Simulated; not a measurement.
# NdCd3, PBE: a self-consistent calculation at fixed positions

Program: an electronic-structure code (development build), plane waves with its own PAW datasets. The cell is a known structure type with other elements put in, at an estimated volume. It was generated, and needn't be a real material.

## Input

Lengths are in Å, energies in eV and positions fractional. Keys for the starting density, mixing and convergence are left out.

```yaml
crystal:
  lattice:
    - [4.467617, 0.0, 0.0]
    - [0.0, 4.467617, 0.0]
    - [0.0, 0.0, 4.467617]
  atoms:
    - { symbol: Nd, position: [0.0, 0.0, 0.0] }
    - { symbol: Cd, position: [0.0, 0.5, 0.5] }
    - { symbol: Cd, position: [0.5, 0.0, 0.5] }
    - { symbol: Cd, position: [0.5, 0.5, 0.0] }
kpoints:
  mp_grid: { grid: [4, 4, 4], shift: [0.0, 0.0, 0.0] }
magnetization:
  spin_polarized: false
scf:
  occupations: { method: fermi_dirac }
  lower_state_search: "off"
hamiltonian:
  pseudopotentials: { kind: paw }
  xc: pbe
basis:
  ecutwfc: 420
```

## Result

- Free energy: -32093.0848 eV per cell, -8023.2712 eV per atom (its zero depends on the PAW datasets)
- Energy extrapolated to zero smearing: -32092.7360 eV per cell
- Valence electrons: 74
- k-points at the start of the run: 10
- Spin: not polarised

Electrons near each atom are the smooth valence density's integral over a sphere (radii in Å: Nd 1.40, Cd 1.40). The spheres may overlap, only waves up to 11 Å⁻¹ are summed, and the values aren't ionic charges.

| Atom | Electrons |
|---|---|
| Nd 1 | 11.63 |
| Cd 2 | 18.85 |
| Cd 3 | 18.85 |
| Cd 4 | 18.85 |

Long-wave Fourier components of the smooth valence density, as its integral over the cell times exp(-iG·r), in electrons:

| h k l | d, Å | Re | Im |
|---|---|---|---|
| 0 0 1 | 4.468 | -6.87 | 0.00 |
| 0 1 0 | 4.468 | -6.87 | 0.00 |
| 1 0 0 | 4.468 | -6.87 | 0.00 |
| 0 1 1 | 3.159 | -7.01 | 0.00 |
| 0 1 -1 | 3.159 | -7.01 | 0.00 |
| 1 0 1 | 3.159 | -7.01 | 0.00 |
| 1 0 -1 | 3.159 | -7.01 | 0.00 |
| 1 1 0 | 3.159 | -7.01 | 0.00 |
| 1 -1 0 | 3.159 | -7.01 | 0.00 |
| 1 1 1 | 2.579 | 41.1 | 0.00 |
| 1 1 -1 | 2.579 | 41.1 | 0.00 |
| 1 -1 1 | 2.579 | 41.1 | 0.00 |
| 1 -1 -1 | 2.579 | 41.1 | 0.00 |
| 0 0 2 | 2.234 | 35.5 | 0.00 |

This state isn't known to be the ground state.
